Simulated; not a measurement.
# HBiGaCa, r2SCAN: a self-consistent calculation at fixed positions

Program: an electronic-structure code (development build), plane waves with its own PAW datasets. The cell is a known structure type with other elements put in, at an estimated volume. It was generated, and needn't be a real material.

## Input

Lengths are in Å, energies in eV and positions fractional. Keys for the starting density, mixing and convergence are left out.

```yaml
crystal:
  lattice:
    - [2.262174, 3.918196, 0.0]
    - [-2.262174, 3.918196, 0.0]
    - [0.0, 0.0, 5.125538]
  atoms:
    - { symbol: H, position: [0.6667, 0.6666, 0.964] }
    - { symbol: Bi, position: [0.3333, 0.3334, 0.4465] }
    - { symbol: Ga, position: [0.6667, 0.6666, 0.6164] }
    - { symbol: Ca, position: [0.0, 0.0, 0.0] }
kpoints:
  mp_grid: { grid: [5, 5, 4], shift: [0.0, 0.0, 0.0] }
magnetization:
  spin_polarized: false
scf:
  occupations: { method: fermi_dirac }
  lower_state_search: "off"
hamiltonian:
  pseudopotentials: { kind: paw }
  xc: r2scan
basis:
  ecutwfc: 500
```

## Result

- Free energy: -18040.1392 eV per cell, -4510.0348 eV per atom (its zero depends on the PAW datasets)
- Energy extrapolated to zero smearing: -18040.1244 eV per cell
- Valence electrons: 39
- k-points at the start of the run: 33
- Spin: not polarised

Electrons near each atom are the smooth valence density's integral over a sphere (radii in Å: H 0.66, Bi 1.40, Ga 1.40, Ca 1.40). The spheres may overlap, only waves up to 11 Å⁻¹ are summed, and the values aren't ionic charges.

| Atom | Electrons |
|---|---|
| H 1 | 0.64 |
| Bi 2 | 12.97 |
| Ga 3 | 12.09 |
| Ca 4 | 8.31 |

Long-wave Fourier components of the smooth valence density, as its integral over the cell times exp(-iG·r), in electrons:

| h k l | d, Å | Re | Im |
|---|---|---|---|
| 0 0 1 | 5.125 | -11.0 | 3.81 |
| 0 1 0 | 3.918 | -3.94 | 0.92 |
| 1 0 0 | 3.918 | -3.93 | 0.92 |
| 1 1 0 | 3.918 | -3.93 | -0.92 |
| 0 1 1 | 3.113 | 4.82 | -0.44 |
| 0 1 -1 | 3.113 | 20.5 | 3.17 |
| 1 0 1 | 3.113 | 4.81 | -0.44 |
| 1 0 -1 | 3.113 | 20.5 | 3.17 |
| 1 1 1 | 3.113 | 20.5 | -3.17 |
| 1 1 -1 | 3.113 | 4.81 | 0.44 |
| 0 0 2 | 2.563 | 11.4 | -3.96 |
| 1 2 0 | 2.262 | 17.8 | 0.00 |
| 1 -1 0 | 2.262 | 17.8 | 0.00 |
| 2 1 0 | 2.262 | 17.8 | 0.00 |

This state isn't known to be the ground state.
